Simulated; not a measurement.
# Li6Er2Zn4, PBE: a self-consistent calculation at fixed positions

Program: an electronic-structure code (development build), plane waves with its own PAW datasets. The cell is a known structure type with other elements put in, at an estimated volume. It was generated, and needn't be a real material.

## Input

Lengths are in Å, energies in eV and positions fractional. Keys for the starting density, mixing and convergence are left out.

```yaml
crystal:
  lattice:
    - [2.05646869, 3.56191209, 0.0]
    - [-2.05646869, 3.56191209, 6.59951063]
    - [4.11293738, 0.0, 6.59951063]
  atoms:
    - { symbol: Li, position: [0.177, 0.4897, 0.1563] }
    - { symbol: Li, position: [0.677, 0.9897, 0.6563] }
    - { symbol: Li, position: [0.323, 0.0103, 0.3437] }
    - { symbol: Li, position: [0.823, 0.5103, 0.8437] }
    - { symbol: Li, position: [0.25, 0.75, 0.75] }
    - { symbol: Li, position: [0.75, 0.25, 0.25] }
    - { symbol: Er, position: [0.0, 0.0, 0.0], spin: 3.0 }
    - { symbol: Er, position: [0.5, 0.5, 0.5], spin: -3.0 }
    - { symbol: Zn, position: [0.372125, 0.294575, 0.961175] }
    - { symbol: Zn, position: [0.872125, 0.794575, 0.461175] }
    - { symbol: Zn, position: [0.127875, 0.205425, 0.538825] }
    - { symbol: Zn, position: [0.627875, 0.705425, 0.038825] }
kpoints:
  mp_grid: { grid: [5, 3, 3], shift: [0.5, 0.0, 0.0] }
magnetization:
  spin_polarized: true
scf:
  occupations: { method: fermi_dirac }
hamiltonian:
  pseudopotentials: { kind: paw }
  xc: pbe
basis:
  ecutwfc: 420
```

## Result

- Free energy: -38679.0378 eV per cell, -3223.2531 eV per atom (its zero depends on the PAW datasets)
- Energy extrapolated to zero smearing: -38678.7987 eV per cell
- Valence electrons: 110
- k-points at the start of the run: 23
- Spin: collinear
- Total spin moment of the cell: about 0.0 μB

Electrons near each atom are the smooth valence density's integral over a sphere (radii in Å: Li 1.40, Er 1.40, Zn 1.40). The spheres may overlap, only waves up to 11 Å⁻¹ are summed, and the values aren't ionic charges. The spin moments are the program's own, from other spheres that don't overlap.

| Atom | Electrons | Spin moment, μB |
|---|---|---|
| Li 1 | 3.05 | 0.00 |
| Li 2 | 3.05 | 0.00 |
| Li 3 | 3.05 | 0.00 |
| Li 4 | 3.05 | 0.00 |
| Li 5 | 2.82 | 0.00 |
| Li 6 | 2.82 | 0.00 |
| Er 7 | 19.90 | 2.57 |
| Er 8 | 19.90 | -2.57 |
| Zn 9 | 11.30 | 0.00 |
| Zn 10 | 11.30 | 0.00 |
| Zn 11 | 11.30 | 0.00 |
| Zn 12 | 11.30 | 0.00 |

Long-wave Fourier components of the smooth valence density, as its integral over the cell times exp(-iG·r), in electrons:

| h k l | d, Å | Re | Im |
|---|---|---|---|
| 0 1 1 | 6.599 | 26.3 | 0.00 |
| 1 0 1 | 3.562 | 13.5 | 0.00 |
| 1 1 0 | 3.562 | 13.5 | 0.00 |
| 0 1 -1 | 3.562 | 13.5 | 0.00 |
| 0 2 2 | 3.300 | -2.89 | 0.00 |
| 1 1 2 | 3.135 | 4.24 | 0.00 |
| 1 -1 0 | 3.135 | 53.3 | 0.00 |
| 1 0 -1 | 3.135 | 4.24 | 0.00 |
| 1 2 1 | 3.135 | 53.3 | 0.00 |
| 0 0 2 | 3.135 | 53.3 | 0.00 |
| 0 2 0 | 3.135 | 4.24 | 0.00 |
| 1 2 3 | 2.421 | 39.8 | 0.00 |
| 1 3 2 | 2.421 | 47.0 | 0.00 |
| 1 -2 -1 | 2.421 | 47.0 | 0.00 |

This state isn't known to be the ground state. An open f shell has many self-consistent states, and a run often ends in a higher one.
